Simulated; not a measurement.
# Yb4As2Mn2, PBE: a self-consistent calculation at fixed positions

Program: an electronic-structure code (development build), plane waves with its own PAW datasets. The cell is disordered. It was generated, and needn't be a real material.

## Input

Lengths are in Å, energies in eV and positions fractional. Keys for the starting density, mixing and convergence are left out.

```yaml
crystal:
  lattice:
    - [5.539867, 0.06706, -0.515448]
    - [-0.901717, 6.359798, 0.88972]
    - [-0.796844, 0.538326, 5.034397]
  atoms:
    - { symbol: Yb, position: [0.471619, 0.699773, 0.096102] }
    - { symbol: Yb, position: [0.591653, 0.270387, 0.032677] }
    - { symbol: As, position: [0.774745, 0.791184, 0.562995] }
    - { symbol: As, position: [0.978194, 0.574418, 0.97437] }
    - { symbol: Mn, position: [0.890318, 0.952843, 0.959666] }
    - { symbol: Mn, position: [0.118028, 0.720932, 0.386434] }
    - { symbol: Yb, position: [0.392214, 0.06224, 0.554698] }
    - { symbol: Yb, position: [0.897995, 0.337724, 0.588541] }
kpoints:
  mp_grid: { grid: [4, 3, 4], shift: [0.5, 0.0, 0.0] }
magnetization:
  spin_polarized: false
scf:
  occupations: { method: fermi_dirac }
  lower_state_search: "off"
hamiltonian:
  pseudopotentials: { kind: paw }
  xc: pbe
basis:
  ecutwfc: 420
```

## Result

- Free energy: -72686.9298 eV per cell, -9085.8662 eV per atom (its zero depends on the PAW datasets)
- Energy extrapolated to zero smearing: -72686.6745 eV per cell
- Valence electrons: 156
- k-points at the start of the run: 24
- Spin: not polarised

Electrons near each atom are the smooth valence density's integral over a sphere (radii in Å: Yb 1.40, As 1.40, Mn 1.40). The spheres may overlap, only waves up to 11 Å⁻¹ are summed, and the values aren't ionic charges.

| Atom | Electrons |
|---|---|
| Yb 1 | 22.25 |
| Yb 2 | 22.27 |
| As 3 | 14.34 |
| As 4 | 14.46 |
| Mn 5 | 14.58 |
| Mn 6 | 14.64 |
| Yb 7 | 22.22 |
| Yb 8 | 22.30 |

Long-wave Fourier components of the smooth valence density, as its integral over the cell times exp(-iG·r), in electrons:

| h k l | d, Å | Re | Im |
|---|---|---|---|
| 0 1 0 | 6.242 | 1.24 | 9.08 |
| 1 0 0 | 5.378 | -2.65 | 21.2 |
| 0 0 1 | 4.831 | 3.84 | 3.57 |
| 0 1 1 | 4.346 | 3.71 | 14.9 |
| 1 -1 0 | 4.248 | -29.6 | -16.3 |
| 1 0 -1 | 4.060 | -3.82 | -2.59 |
| 1 1 0 | 3.920 | -3.96 | 2.39 |
| 1 -1 -1 | 3.895 | 11.6 | 10.8 |
| 0 1 -1 | 3.449 | -32.4 | -2.17 |
| 1 0 1 | 3.258 | -28.7 | 26.7 |
| 0 2 0 | 3.121 | -29.3 | -3.45 |
| 1 1 -1 | 3.061 | 25.1 | 38.6 |
| 1 1 1 | 3.027 | 37.0 | 1.39 |
| 0 2 1 | 2.957 | -14.3 | 7.30 |

This state isn't known to be the ground state.
